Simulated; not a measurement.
# Hg2Mo4, a composed functional: a self-consistent calculation at fixed positions

Program: an electronic-structure code (development build), plane waves with its own PAW datasets. The cell is a known structure type with other elements put in, at an estimated volume. It was generated, and needn't be a real material.

## Input

Lengths are in Å, energies in eV and positions fractional. Keys for the starting density, mixing and convergence are left out.

```yaml
crystal:
  lattice:
    - [3.5140577, 0.0, 0.0]
    - [0.0, 3.5140577, 0.0]
    - [0.0, 0.0, 9.96872873]
  atoms:
    - { symbol: Hg, position: [0.0, 0.0, 0.0] }
    - { symbol: Hg, position: [0.5, 0.5, 0.5] }
    - { symbol: Mo, position: [0.0, 0.5, 0.139] }
    - { symbol: Mo, position: [0.0, 0.5, 0.639] }
    - { symbol: Mo, position: [0.5, 0.0, 0.361] }
    - { symbol: Mo, position: [0.5, 0.0, 0.861] }
kpoints:
  mp_grid: { grid: [5, 5, 2], shift: [0.5, 0.5, 0.0] }
magnetization:
  spin_polarized: false
scf:
  occupations: { method: fermi_dirac, width: 0.0546 }
  lower_state_search: "off"
hamiltonian:
  pseudopotentials: { kind: paw }
  xc: { exchange: r2scan, correlation: pbesol }
basis:
  ecutwfc: 500
```

## Result

- Free energy: -47559.4439 eV per cell, -7926.5740 eV per atom (its zero depends on the PAW datasets)
- Energy extrapolated to zero smearing: -47559.3881 eV per cell
- Valence electrons: 96
- k-points at the start of the run: 12
- Spin: not polarised

Electrons near each atom are the smooth valence density's integral over a sphere (radii in Å: Hg 1.40, Mo 1.40). The spheres may overlap, only waves up to 11 Å⁻¹ are summed, and the values aren't ionic charges.

| Atom | Electrons |
|---|---|
| Hg 1 | 19.91 |
| Hg 2 | 19.91 |
| Mo 3 | 12.94 |
| Mo 4 | 12.94 |
| Mo 5 | 12.94 |
| Mo 6 | 12.94 |

Long-wave Fourier components of the smooth valence density, as its integral over the cell times exp(-iG·r), in electrons:

| h k l | d, Å | Re | Im |
|---|---|---|---|
| 0 0 2 | 4.984 | 25.3 | 0.00 |
| 0 1 1 | 3.314 | 26.8 | 0.00 |
| 0 1 -1 | 3.314 | 26.8 | 0.00 |
| 1 0 1 | 3.314 | 26.8 | 0.00 |
| 1 0 -1 | 3.314 | 26.8 | 0.00 |
| 0 1 2 | 2.872 | 0.00 | 28.9 |
| 0 1 -2 | 2.872 | 0.00 | -28.9 |
| 1 0 2 | 2.872 | 0.00 | -28.9 |
| 1 0 -2 | 2.872 | 0.00 | 28.9 |
| 0 0 4 | 2.492 | -2.40 | 0.00 |
| 1 1 0 | 2.485 | -3.92 | 0.00 |
| 1 -1 0 | 2.485 | -3.92 | 0.00 |
| 0 1 3 | 2.414 | 19.9 | 0.00 |
| 0 1 -3 | 2.414 | 19.9 | 0.00 |

This state isn't known to be the ground state.
